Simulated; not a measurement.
# ErS2, PBE: a self-consistent calculation at fixed positions

Program: an electronic-structure code (development build), plane waves with its own PAW datasets. The cell is a known structure type with other elements put in, at an estimated volume. It was generated, and needn't be a real material.

## Input

Lengths are in Å, energies in eV and positions fractional. Keys for the starting density, mixing and convergence are left out.

```yaml
crystal:
  lattice:
    - [0.0, 3.723406, 0.0]
    - [3.723406, 0.0, 0.0]
    - [1.861703, 1.861703, -4.534788]
  atoms:
    - { symbol: Er, position: [0.0, 0.0, 0.0] }
    - { symbol: S, position: [0.333, 0.333, 0.334] }
    - { symbol: S, position: [0.667, 0.667, 0.666] }
kpoints:
  mp_grid: { grid: [5, 5, 4], shift: [0.5, 0.5, 0.0] }
magnetization:
  spin_polarized: false
scf:
  occupations: { method: fermi_dirac }
  lower_state_search: "off"
hamiltonian:
  pseudopotentials: { kind: paw }
  xc: pbe
basis:
  ecutwfc: 420
```

## Result

- Free energy: -13893.4823 eV per cell, -4631.1608 eV per atom (its zero depends on the PAW datasets)
- Energy extrapolated to zero smearing: -13893.2241 eV per cell
- Valence electrons: 34
- k-points at the start of the run: 33
- Spin: not polarised

Electrons near each atom are the smooth valence density's integral over a sphere (radii in Å: Er 1.40, S 1.32). The spheres may overlap, only waves up to 11 Å⁻¹ are summed, and the values aren't ionic charges.

| Atom | Electrons |
|---|---|
| Er 1 | 19.86 |
| S 2 | 5.14 |
| S 3 | 5.14 |

Long-wave Fourier components of the smooth valence density, as its integral over the cell times exp(-iG·r), in electrons:

| h k l | d, Å | Re | Im |
|---|---|---|---|
| 0 0 1 | 4.535 | 13.5 | 0.00 |
| 0 1 0 | 3.444 | 12.5 | 0.00 |
| 0 1 1 | 3.444 | 12.5 | 0.00 |
| 1 0 0 | 3.444 | 12.5 | 0.00 |
| 1 0 1 | 3.444 | 12.5 | 0.00 |
| 1 1 1 | 2.633 | 17.2 | 0.00 |
| 1 -1 0 | 2.633 | 17.2 | 0.00 |
| 0 1 2 | 2.347 | 15.0 | 0.00 |
| 0 1 -1 | 2.347 | 15.0 | 0.00 |
| 1 0 2 | 2.347 | 15.0 | 0.00 |
| 1 0 -1 | 2.347 | 15.0 | 0.00 |
| 1 1 0 | 2.277 | 10.5 | 0.00 |
| 1 1 2 | 2.277 | 10.5 | 0.00 |
| 1 -1 1 | 2.277 | 10.5 | 0.00 |

This state isn't known to be the ground state.
